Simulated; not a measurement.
# Fe2O6Ba2, r2SCAN: a self-consistent calculation at fixed positions

Program: an electronic-structure code (development build), plane waves with its own PAW datasets. The cell matches entry 4124844 of the Crystallography Open Database, at 1.005 times its volume per atom.

## Input

Lengths are in Å, energies in eV and positions fractional. Keys for the starting density, mixing and convergence are left out.

```yaml
crystal:
  lattice:
    - [4.02724553, 0.0, 0.0]
    - [0.0, 4.02724553, 0.0]
    - [0.0, 0.0, 8.05449106]
  atoms:
    - { symbol: Fe, position: [0.5, 0.5, 0.25] }
    - { symbol: Fe, position: [0.5, 0.5, 0.75] }
    - { symbol: O, position: [0.5, 0.5, 0.0] }
    - { symbol: O, position: [0.5, 0.5, 0.5] }
    - { symbol: O, position: [0.0, 0.5, 0.25] }
    - { symbol: O, position: [0.0, 0.5, 0.75] }
    - { symbol: O, position: [0.5, 0.0, 0.25] }
    - { symbol: O, position: [0.5, 0.0, 0.75] }
    - { symbol: Ba, position: [0.0, 0.0, 0.0] }
    - { symbol: Ba, position: [0.0, 0.0, 0.5] }
kpoints:
  mp_grid: { grid: [5, 5, 3], shift: [0.5, 0.5, 0.5] }
magnetization:
  spin_polarized: true
scf:
  occupations: { method: fermi_dirac }
hamiltonian:
  pseudopotentials: { kind: paw }
  xc: r2scan
basis:
  ecutwfc: 500
```

## Result

- Free energy: -24318.3724 eV per cell, -2431.8372 eV per atom (its zero depends on the PAW datasets)
- Energy extrapolated to zero smearing: -24318.3485 eV per cell
- Valence electrons: 88
- k-points at the start of the run: 12
- Spin: collinear
- Total spin moment of the cell: about 8.1 μB

Electrons near each atom are the smooth valence density's integral over a sphere (radii in Å: Fe 1.40, O 0.95, Ba 1.40). The spheres may overlap, only waves up to 11 Å⁻¹ are summed, and the values aren't ionic charges. The spin moments are the program's own, from other spheres that don't overlap.

| Atom | Electrons | Spin moment, μB |
|---|---|---|
| Fe 1 | 15.78 | 3.38 |
| Fe 2 | 15.78 | 3.38 |
| O 3 | 5.64 | 0.12 |
| O 4 | 5.64 | 0.12 |
| O 5 | 5.64 | 0.13 |
| O 6 | 5.64 | 0.13 |
| O 7 | 5.64 | 0.13 |
| O 8 | 5.64 | 0.13 |
| Ba 9 | 7.40 | 0.01 |
| Ba 10 | 7.40 | 0.01 |

Long-wave Fourier components of the smooth valence density, as its integral over the cell times exp(-iG·r), in electrons:

| h k l | d, Å | Re | Im |
|---|---|---|---|
| 0 0 2 | 4.027 | -25.2 | 0.00 |
| 0 1 0 | 4.027 | -25.2 | 0.00 |
| 1 0 0 | 4.027 | -25.2 | 0.00 |
| 0 1 2 | 2.848 | 19.0 | 0.00 |
| 0 1 -2 | 2.848 | 19.0 | 0.00 |
| 1 0 2 | 2.848 | 19.0 | 0.00 |
| 1 0 -2 | 2.848 | 19.0 | 0.00 |
| 1 1 0 | 2.848 | 19.0 | 0.00 |
| 1 -1 0 | 2.848 | 19.0 | 0.00 |
| 1 1 2 | 2.325 | 6.54 | 0.00 |
| 1 1 -2 | 2.325 | 6.54 | 0.00 |
| 1 -1 2 | 2.325 | 6.54 | 0.00 |
| 1 -1 -2 | 2.325 | 6.54 | 0.00 |
| 0 0 4 | 2.014 | 36.9 | 0.00 |

This state isn't known to be the ground state.
